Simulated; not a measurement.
# Mg4Ni4Ge4, PBE: a self-consistent calculation at fixed positions

Program: an electronic-structure code (development build), plane waves with its own PAW datasets. The cell is strained, with displaced atoms. It was generated, and needn't be a real material.

## Input

Lengths are in Å, energies in eV and positions fractional. Keys for the starting density, mixing and convergence are left out.

```yaml
crystal:
  lattice:
    - [6.610198, -0.062258, -0.009047]
    - [-0.039154, 4.204306, -0.001148]
    - [-0.009702, -0.001957, 7.146453]
  atoms:
    - { symbol: Mg, position: [0.015706, 0.267894, 0.691929] }
    - { symbol: Mg, position: [0.499028, 0.74597, 0.173744] }
    - { symbol: Mg, position: [0.512019, 0.250885, 0.808607] }
    - { symbol: Mg, position: [0.998622, 0.731109, 0.312651] }
    - { symbol: Ni, position: [0.337943, 0.250652, 0.445026] }
    - { symbol: Ni, position: [0.164592, 0.760979, 0.945411] }
    - { symbol: Ni, position: [0.833977, 0.255202, 0.058814] }
    - { symbol: Ni, position: [0.651956, 0.739312, 0.553511] }
    - { symbol: Ge, position: [0.214439, 0.235974, 0.111097] }
    - { symbol: Ge, position: [0.292469, 0.751339, 0.621295] }
    - { symbol: Ge, position: [0.712047, 0.234634, 0.38325] }
    - { symbol: Ge, position: [0.782203, 0.746099, 0.883368] }
kpoints:
  mp_grid: { grid: [3, 4, 3], shift: [0.0, 0.0, 0.5] }
magnetization:
  spin_polarized: false
scf:
  occupations: { method: fermi_dirac, width: 0.1247 }
  lower_state_search: "off"
hamiltonian:
  pseudopotentials: { kind: paw }
  xc: pbe
basis:
  ecutwfc: 420
```

## Result

- Free energy: -48238.1560 eV per cell, -4019.8463 eV per atom (its zero depends on the PAW datasets)
- Energy extrapolated to zero smearing: -48238.0157 eV per cell
- Valence electrons: 168
- k-points at the start of the run: 19
- Spin: not polarised

Electrons near each atom are the smooth valence density's integral over a sphere (radii in Å: Mg 1.40, Ni 1.38, Ge 1.40). The spheres may overlap, only waves up to 11 Å⁻¹ are summed, and the values aren't ionic charges.

| Atom | Electrons |
|---|---|
| Mg 1 | 8.87 |
| Mg 2 | 8.89 |
| Mg 3 | 8.91 |
| Mg 4 | 8.85 |
| Ni 5 | 17.68 |
| Ni 6 | 17.74 |
| Ni 7 | 17.71 |
| Ni 8 | 17.72 |
| Ge 9 | 13.08 |
| Ge 10 | 13.12 |
| Ge 11 | 13.07 |
| Ge 12 | 13.08 |

Long-wave Fourier components of the smooth valence density, as its integral over the cell times exp(-iG·r), in electrons:

| h k l | d, Å | Re | Im |
|---|---|---|---|
| 0 0 1 | 7.146 | 1.12 | 0.56 |
| 1 0 0 | 6.609 | -2.50 | -0.56 |
| 1 0 -1 | 4.859 | 25.6 | 1.46 |
| 1 0 1 | 4.846 | 28.2 | -0.66 |
| 0 1 0 | 4.204 | -0.76 | 0.03 |
| 0 1 -1 | 3.624 | 22.3 | 1.66 |
| 0 1 1 | 3.622 | -18.8 | -0.39 |
| 1 -1 0 | 3.578 | -1.18 | -1.07 |
| 0 0 2 | 3.573 | 28.5 | -1.14 |
| 1 1 0 | 3.517 | -0.33 | -3.38 |
| 2 0 0 | 3.305 | -32.2 | -3.08 |
| 1 -1 -1 | 3.200 | -15.2 | -2.50 |
| 1 -1 1 | 3.198 | -16.0 | -1.24 |
| 1 1 -1 | 3.158 | 15.4 | -2.09 |

This state isn't known to be the ground state.
